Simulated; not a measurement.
# Y2Rb2Te8, LDA: a self-consistent calculation at fixed positions

Program: an electronic-structure code (development build), plane waves with its own PAW datasets. The cell is a known structure type with other elements put in, at an estimated volume, with no exact symmetry. It was generated, and needn't be a real material.

## Input

Lengths are in Å, energies in eV and positions fractional. Keys for the starting density, mixing and convergence are left out.

```yaml
crystal:
  lattice:
    - [6.8278784, -0.00885061, 0.00725371]
    - [-0.00885061, 6.84695143, -0.01105014]
    - [0.00948756, -0.01445492, 8.95410995]
  atoms:
    - { symbol: "Y", position: [0.264078, 0.23618, 0.487782] }
    - { symbol: "Y", position: [0.76031, 0.752554, 0.477974] }
    - { symbol: Rb, position: [0.225189, 0.239135, 0.972425] }
    - { symbol: Rb, position: [0.774929, 0.746383, 0.015192] }
    - { symbol: Te, position: [0.620502, 0.110682, 0.285659] }
    - { symbol: Te, position: [0.390507, 0.601655, 0.313937] }
    - { symbol: Te, position: [0.887927, 0.370101, 0.313693] }
    - { symbol: Te, position: [0.073357, 0.897541, 0.297743] }
    - { symbol: Te, position: [0.64663, 0.410273, 0.72516] }
    - { symbol: Te, position: [0.372943, 0.899099, 0.725223] }
    - { symbol: Te, position: [0.935975, 0.117498, 0.696454] }
    - { symbol: Te, position: [0.114185, 0.593603, 0.729452] }
kpoints:
  mp_grid: { grid: [3, 3, 2], shift: [0.0, 0.0, 0.0] }
magnetization:
  spin_polarized: false
scf:
  occupations: { method: fermi_dirac }
  lower_state_search: "off"
hamiltonian:
  pseudopotentials: { kind: paw }
  xc: lda
basis:
  ecutwfc: 420
```

## Result

- Free energy: -68460.1596 eV per cell, -5705.0133 eV per atom (its zero depends on the PAW datasets)
- Energy extrapolated to zero smearing: -68460.1350 eV per cell
- Valence electrons: 168
- k-points at the start of the run: 10
- Spin: not polarised

Electrons near each atom are the smooth valence density's integral over a sphere (radii in Å: Y 1.40, Rb 1.40, Te 1.40). The spheres may overlap, only waves up to 11 Å⁻¹ are summed, and the values aren't ionic charges.

| Atom | Electrons |
|---|---|
| Y 1 | 8.80 |
| Y 2 | 8.82 |
| Rb 3 | 7.48 |
| Rb 4 | 7.46 |
| Te 5 | 14.23 |
| Te 6 | 14.12 |
| Te 7 | 14.23 |
| Te 8 | 14.18 |
| Te 9 | 14.08 |
| Te 10 | 14.13 |
| Te 11 | 14.14 |
| Te 12 | 14.11 |

Long-wave Fourier components of the smooth valence density, as its integral over the cell times exp(-iG·r), in electrons:

| h k l | d, Å | Re | Im |
|---|---|---|---|
| 0 0 1 | 8.954 | -34.5 | 0.64 |
| 0 1 0 | 6.847 | 0.49 | -3.24 |
| 1 0 0 | 6.828 | 9.61 | 0.95 |
| 0 1 -1 | 5.447 | -0.42 | 6.25 |
| 1 0 1 | 5.435 | 6.73 | 1.61 |
| 0 1 1 | 5.431 | 0.48 | -1.87 |
| 1 0 -1 | 5.424 | -10.1 | -3.58 |
| 1 -1 0 | 4.841 | -7.15 | -0.69 |
| 1 1 0 | 4.829 | 13.8 | -6.05 |
| 0 0 2 | 4.477 | -56.9 | 15.7 |
| 1 -1 1 | 4.265 | 7.46 | -6.70 |
| 1 -1 -1 | 4.252 | -0.64 | 1.32 |
| 1 1 -1 | 4.251 | -21.3 | 4.62 |
| 1 1 1 | 4.249 | 2.12 | 0.16 |

This state isn't known to be the ground state.
